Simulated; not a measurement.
# Si6Nb10, a composed functional: a self-consistent calculation at fixed positions

Program: an electronic-structure code (development build), plane waves with its own PAW datasets. The cell is strained, with displaced atoms. It was generated, and needn't be a real material.

## Input

Lengths are in Å, energies in eV and positions fractional. Keys for the starting density, mixing and convergence are left out.

```yaml
crystal:
  lattice:
    - [-0.002822, 6.817247, -0.039466]
    - [6.769644, -0.002822, -0.025502]
    - [3.406475, 3.442906, -5.988964]
  atoms:
    - { symbol: Si, position: [0.214021, 0.221262, 0.504221] }
    - { symbol: Si, position: [0.748473, 0.733752, 0.470542] }
    - { symbol: Nb, position: [0.822509, 0.343504, 0.665168] }
    - { symbol: Nb, position: [0.319598, 0.504805, 0.673481] }
    - { symbol: Nb, position: [0.484931, 0.990228, 0.706468] }
    - { symbol: Nb, position: [0.956951, 0.833002, 0.688674] }
    - { symbol: Nb, position: [0.662627, 0.505302, 0.305168] }
    - { symbol: Nb, position: [0.189674, 0.6922, 0.273019] }
    - { symbol: Nb, position: [0.035486, 0.178966, 0.274974] }
    - { symbol: Nb, position: [0.530053, 0.036457, 0.270685] }
    - { symbol: Nb, position: [0.989254, 0.00491, 0.002355] }
    - { symbol: Nb, position: [0.490732, 0.487117, 0.002737] }
    - { symbol: Si, position: [0.892923, 0.386153, 0.960504] }
    - { symbol: Si, position: [0.376943, 0.130899, 0.013324] }
    - { symbol: Si, position: [0.135592, 0.615689, 0.98468] }
    - { symbol: Si, position: [0.639828, 0.878466, 0.017579] }
kpoints:
  mp_grid: { grid: [3, 3, 3], shift: [0.0, 0.0, 0.0] }
magnetization:
  spin_polarized: false
scf:
  occupations: { method: cold, width: 0.0133 }
  lower_state_search: "off"
hamiltonian:
  pseudopotentials: { kind: paw }
  xc: { exchange: { slater: 0.26, b88: 0.74 }, correlation: pbe }
basis:
  ecutwfc: 420
```

## Result

- Free energy: -48999.9251 eV per cell, -3062.4953 eV per atom (its zero depends on the PAW datasets)
- Energy extrapolated to zero smearing: -48999.9249 eV per cell
- Valence electrons: 154
- k-points at the start of the run: 14
- Spin: not polarised

Electrons near each atom are the smooth valence density's integral over a sphere (radii in Å: Si 1.40, Nb 1.40). The spheres may overlap, only waves up to 11 Å⁻¹ are summed, and the values aren't ionic charges.

| Atom | Electrons |
|---|---|
| Si 1 | 3.52 |
| Si 2 | 3.58 |
| Nb 3 | 11.34 |
| Nb 4 | 11.32 |
| Nb 5 | 11.16 |
| Nb 6 | 11.32 |
| Nb 7 | 11.32 |
| Nb 8 | 11.34 |
| Nb 9 | 11.45 |
| Nb 10 | 11.44 |
| Nb 11 | 11.47 |
| Nb 12 | 11.46 |
| Si 13 | 3.85 |
| Si 14 | 4.01 |
| Si 15 | 3.78 |
| Si 16 | 3.94 |

Long-wave Fourier components of the smooth valence density, as its integral over the cell times exp(-iG·r), in electrons:

| h k l | d, Å | Re | Im |
|---|---|---|---|
| 0 0 1 | 5.956 | 1.56 | -3.37 |
| 1 0 1 | 5.947 | -3.26 | -0.98 |
| 0 1 1 | 5.905 | 2.14 | -1.80 |
| 1 0 0 | 5.887 | -1.00 | 0.60 |
| 0 1 0 | 5.866 | -0.09 | -1.66 |
| 1 -1 0 | 4.806 | 3.05 | 0.50 |
| 1 1 1 | 4.801 | -0.24 | 0.13 |
| 1 1 2 | 3.763 | 17.8 | -1.25 |
| 1 -1 1 | 3.745 | 11.9 | 0.96 |
| 1 -1 -1 | 3.735 | 13.3 | 2.56 |
| 1 1 0 | 3.713 | 15.8 | 1.56 |
| 1 0 2 | 3.449 | 0.92 | -0.02 |
| 0 1 2 | 3.437 | -5.19 | -2.59 |
| 1 0 -1 | 3.414 | 1.46 | -3.29 |

This state isn't known to be the ground state.
